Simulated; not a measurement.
# SnMg2, r2SCAN: a self-consistent calculation at fixed positions

Program: an electronic-structure code (development build), plane waves with its own PAW datasets. The cell is a known structure type with other elements put in, at an estimated volume. It was generated, and needn't be a real material.

## Input

Lengths are in Å, energies in eV and positions fractional. Keys for the starting density, mixing and convergence are left out.

```yaml
crystal:
  lattice:
    - [0.0, 3.278402, 3.278402]
    - [3.278402, 0.0, 3.278402]
    - [3.278402, 3.278402, 0.0]
  atoms:
    - { symbol: Sn, position: [0.0, 0.0, 0.0] }
    - { symbol: Mg, position: [0.25, 0.25, 0.25] }
    - { symbol: Mg, position: [0.75, 0.75, 0.75] }
kpoints:
  mp_grid: { grid: [5, 5, 5], shift: [0.0, 0.0, 0.0] }
magnetization:
  spin_polarized: false
scf:
  occupations: { method: fermi_dirac, width: 0.1237 }
  lower_state_search: "off"
hamiltonian:
  pseudopotentials: { kind: paw }
  xc: r2scan
basis:
  ecutwfc: 500
```

## Result

- Free energy: -9892.0847 eV per cell, -3297.3616 eV per atom (its zero depends on the PAW datasets)
- Energy extrapolated to zero smearing: -9892.0783 eV per cell
- Valence electrons: 34
- k-points at the start of the run: 10
- Spin: not polarised

Electrons near each atom are the smooth valence density's integral over a sphere (radii in Å: Sn 1.40, Mg 1.40). The spheres may overlap, only waves up to 11 Å⁻¹ are summed, and the values aren't ionic charges.

| Atom | Electrons |
|---|---|
| Sn 1 | 12.59 |
| Mg 2 | 8.91 |
| Mg 3 | 8.91 |

Long-wave Fourier components of the smooth valence density, as its integral over the cell times exp(-iG·r), in electrons:

| h k l | d, Å | Re | Im |
|---|---|---|---|
| 0 0 1 | 3.786 | 9.86 | 0.00 |
| 0 1 0 | 3.786 | 9.86 | 0.00 |
| 1 0 0 | 3.786 | 9.86 | 0.00 |
| 1 1 1 | 3.786 | 9.86 | 0.00 |
| 0 1 1 | 3.278 | -5.80 | 0.00 |
| 1 0 1 | 3.278 | -5.80 | 0.00 |
| 1 1 0 | 3.278 | -5.80 | 0.00 |
| 0 1 -1 | 2.318 | 18.7 | 0.00 |
| 1 0 -1 | 2.318 | 18.7 | 0.00 |
| 1 1 2 | 2.318 | 18.7 | 0.00 |
| 1 2 1 | 2.318 | 18.7 | 0.00 |
| 1 -1 0 | 2.318 | 18.7 | 0.00 |
| 2 1 1 | 2.318 | 18.7 | 0.00 |
| 0 1 2 | 1.977 | 4.99 | 0.00 |

This state isn't known to be the ground state.
